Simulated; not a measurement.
# P4Nb4Zr4, a composed functional: a self-consistent calculation at fixed positions

Program: an electronic-structure code (development build), plane waves with its own PAW datasets. The cell is strained, with displaced atoms. It was generated, and needn't be a real material.

## Input

Lengths are in Å, energies in eV and positions fractional. Keys for the starting density, mixing and convergence are left out.

```yaml
crystal:
  lattice:
    - [6.852836, -0.019158, 0.038801]
    - [-0.009934, 3.539105, 0.057927]
    - [0.046976, 0.135254, 8.290878]
  atoms:
    - { symbol: P, position: [0.254761, 0.185481, 0.610084] }
    - { symbol: P, position: [0.23242, 0.749999, 0.150307] }
    - { symbol: P, position: [0.761018, 0.21998, 0.866599] }
    - { symbol: P, position: [0.745257, 0.751102, 0.345561] }
    - { symbol: Nb, position: [0.138169, 0.231331, 0.950723] }
    - { symbol: Nb, position: [0.356576, 0.726312, 0.469751] }
    - { symbol: Nb, position: [0.622066, 0.254217, 0.581823] }
    - { symbol: Nb, position: [0.868439, 0.746766, 0.070664] }
    - { symbol: Zr, position: [0.024539, 0.24441, 0.314781] }
    - { symbol: Zr, position: [0.466203, 0.739384, 0.837472] }
    - { symbol: Zr, position: [0.537632, 0.260739, 0.188214] }
    - { symbol: Zr, position: [0.975468, 0.778092, 0.651175] }
kpoints:
  mp_grid: { grid: [3, 5, 2], shift: [0.0, 0.5, 0.5] }
magnetization:
  spin_polarized: false
scf:
  occupations: { method: fermi_dirac }
  lower_state_search: "off"
hamiltonian:
  pseudopotentials: { kind: paw }
  xc: { exchange: r2scan, correlation: pbesol }
basis:
  ecutwfc: 500
```

## Result

- Free energy: -38148.1226 eV per cell, -3179.0102 eV per atom (its zero depends on the PAW datasets)
- Energy extrapolated to zero smearing: -38148.0400 eV per cell
- Valence electrons: 120
- k-points at the start of the run: 15
- Spin: not polarised

Electrons near each atom are the smooth valence density's integral over a sphere (radii in Å: P 1.39, Nb 1.40, Zr 1.40). The spheres may overlap, only waves up to 11 Å⁻¹ are summed, and the values aren't ionic charges.

| Atom | Electrons |
|---|---|
| P 1 | 5.62 |
| P 2 | 5.13 |
| P 3 | 5.02 |
| P 4 | 5.13 |
| Nb 5 | 11.58 |
| Nb 6 | 11.99 |
| Nb 7 | 11.61 |
| Nb 8 | 11.74 |
| Zr 9 | 10.27 |
| Zr 10 | 10.12 |
| Zr 11 | 10.12 |
| Zr 12 | 10.14 |

Long-wave Fourier components of the smooth valence density, as its integral over the cell times exp(-iG·r), in electrons:

| h k l | d, Å | Re | Im |
|---|---|---|---|
| 0 0 1 | 8.287 | -1.15 | -0.92 |
| 1 0 0 | 6.852 | 0.58 | -1.08 |
| 1 0 1 | 5.311 | 10.5 | -2.28 |
| 1 0 -1 | 5.251 | 7.36 | 5.64 |
| 0 0 2 | 4.144 | 7.09 | -6.54 |
| 1 0 2 | 3.564 | 11.2 | -6.44 |
| 0 1 0 | 3.538 | 1.43 | 0.14 |
| 1 0 -2 | 3.528 | -9.23 | -4.25 |
| 2 0 0 | 3.426 | 12.8 | -0.61 |
| 0 1 1 | 3.293 | -5.50 | 0.95 |
| 0 1 -1 | 3.216 | 6.28 | -3.17 |
| 2 0 1 | 3.179 | 0.41 | -1.21 |
| 2 0 -1 | 3.154 | -2.02 | -1.05 |
| 1 -1 0 | 3.151 | 2.57 | -1.30 |

This state isn't known to be the ground state.
